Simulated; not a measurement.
# Pt3Nb, r2SCAN: a self-consistent calculation at fixed positions

Program: an electronic-structure code (development build), plane waves with its own PAW datasets. The cell is a known structure type with other elements put in, at an estimated volume. It was generated, and needn't be a real material.

## Input

Lengths are in Å, energies in eV and positions fractional. Keys for the starting density, mixing and convergence are left out.

```yaml
crystal:
  lattice:
    - [3.995817, 0.0, 0.0]
    - [0.0, 3.995817, 0.0]
    - [0.0, 0.0, 3.995817]
  atoms:
    - { symbol: Pt, position: [0.0, 0.5, 0.5] }
    - { symbol: Pt, position: [0.5, 0.0, 0.5] }
    - { symbol: Pt, position: [0.5, 0.5, 0.0] }
    - { symbol: Nb, position: [0.0, 0.0, 0.0] }
kpoints:
  mp_grid: { grid: [5, 5, 5], shift: [0.0, 0.0, 0.0] }
magnetization:
  spin_polarized: false
scf:
  occupations: { method: fermi_dirac }
  lower_state_search: "off"
hamiltonian:
  pseudopotentials: { kind: paw }
  xc: r2scan
basis:
  ecutwfc: 500
```

## Result

- Free energy: -42176.2867 eV per cell, -10544.0717 eV per atom (its zero depends on the PAW datasets)
- Energy extrapolated to zero smearing: -42176.2102 eV per cell
- Valence electrons: 67
- k-points at the start of the run: 10
- Spin: not polarised

Electrons near each atom are the smooth valence density's integral over a sphere (radii in Å: Pt 1.40, Nb 1.40). The spheres may overlap, only waves up to 11 Å⁻¹ are summed, and the values aren't ionic charges.

| Atom | Electrons |
|---|---|
| Pt 1 | 17.13 |
| Pt 2 | 17.13 |
| Pt 3 | 17.13 |
| Nb 4 | 11.26 |

Long-wave Fourier components of the smooth valence density, as the integral over the cell of the density times exp(-iG·r), in electrons:

| h k l | d, Å | Re | Im |
|---|---|---|---|
| 0 0 1 | 3.996 | -4.71 | 0.00 |
| 0 1 0 | 3.996 | -4.71 | 0.00 |
| 1 0 0 | 3.996 | -4.71 | 0.00 |
| 0 1 1 | 2.825 | -4.02 | 0.00 |
| 0 1 -1 | 2.825 | -4.02 | 0.00 |
| 1 0 1 | 2.825 | -4.02 | 0.00 |
| 1 0 -1 | 2.825 | -4.02 | 0.00 |
| 1 1 0 | 2.825 | -4.02 | 0.00 |
| 1 -1 0 | 2.825 | -4.02 | 0.00 |
| 1 1 1 | 2.307 | 28.6 | 0.00 |
| 1 1 -1 | 2.307 | 28.6 | 0.00 |
| 1 -1 1 | 2.307 | 28.6 | 0.00 |
| 1 -1 -1 | 2.307 | 28.6 | 0.00 |
| 0 0 2 | 1.998 | 22.7 | 0.00 |

This state isn't known to be the ground state.
